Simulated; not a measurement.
# Ti2O4, PBE0: a self-consistent calculation at fixed positions

Program: an electronic-structure code (development build), plane waves with its own PAW datasets. The cell is strained, with displaced atoms. It was generated, and needn't be a real material.

## Input

Lengths are in Å, energies in eV and positions fractional. Keys for the starting density, mixing and convergence are left out.

```yaml
crystal:
  lattice:
    - [-0.016132, 3.72847, -0.007261]
    - [3.840462, -0.016132, -0.005507]
    - [1.919111, 1.865328, -4.821387]
  atoms:
    - { symbol: Ti, position: [0.01117, 0.996338, 0.987281], spin: 1.0 }
    - { symbol: Ti, position: [0.756294, 0.251535, 0.495389], spin: 1.0 }
    - { symbol: O, position: [0.205142, 0.210014, 0.586067] }
    - { symbol: O, position: [0.961787, 0.484213, 0.087576] }
    - { symbol: O, position: [0.555022, 0.042655, 0.914447] }
    - { symbol: O, position: [0.800791, 0.785508, 0.414073] }
kpoints:
  mp_grid: { grid: [3, 3, 2], shift: [0, 0, 0] }
magnetization:
  spin_polarized: true
scf:
  occupations: { method: fermi_dirac }
hamiltonian:
  pseudopotentials: { kind: paw }
  xc: pbe0
basis:
  ecutwfc: 420
```

## Result

The hybrid ran on the mesh above. Its free energy and density were then corrected to a 5×5×4 mesh, by adding the change that a PBE run showed between the two meshes.

- Free energy: -7276.5971 eV per cell, -1212.7662 eV per atom (its zero depends on the PAW datasets)
- Valence electrons: 48
- k-points at the start of the run: 10
- Spin: collinear, with every site's spin moment under 0.01 μB

Electrons near each atom are the smooth valence density's integral over a sphere (radii in Å: Ti 1.40, O 0.95). The spheres may overlap, only waves up to 11 Å⁻¹ are summed, and the values aren't ionic charges.

| Atom | Electrons |
|---|---|
| Ti 1 | 12.03 |
| Ti 2 | 11.89 |
| O 3 | 5.85 |
| O 4 | 5.81 |
| O 5 | 5.84 |
| O 6 | 5.78 |

Long-wave Fourier components of the smooth valence density, as its integral over the cell times exp(-iG·r), in electrons:

| h k l | d, Å | Re | Im |
|---|---|---|---|
| 0 0 1 | 4.815 | -0.05 | 0.41 |
| 0 1 1 | 3.571 | 11.1 | 12.3 |
| 0 1 0 | 3.564 | 10.0 | -9.46 |
| 1 0 1 | 3.481 | 9.89 | -10.2 |
| 1 0 0 | 3.472 | 11.1 | 10.0 |
| 1 -1 0 | 2.687 | 0.02 | -0.96 |
| 1 1 1 | 2.664 | 0.11 | 1.51 |
| 0 1 2 | 2.466 | 0.92 | 1.22 |
| 0 1 -1 | 2.459 | 0.25 | 0.33 |
| 1 0 2 | 2.437 | -0.07 | 1.00 |
| 1 0 -1 | 2.428 | -0.09 | -0.90 |
| 0 0 2 | 2.408 | 18.7 | 1.22 |
| 1 -1 1 | 2.347 | -1.91 | -0.03 |
| 1 -1 -1 | 2.345 | -0.66 | -1.37 |

This state isn't known to be the ground state. A hybrid can settle in a wrong state on a partly filled d or f shell, so these values are doubtful.
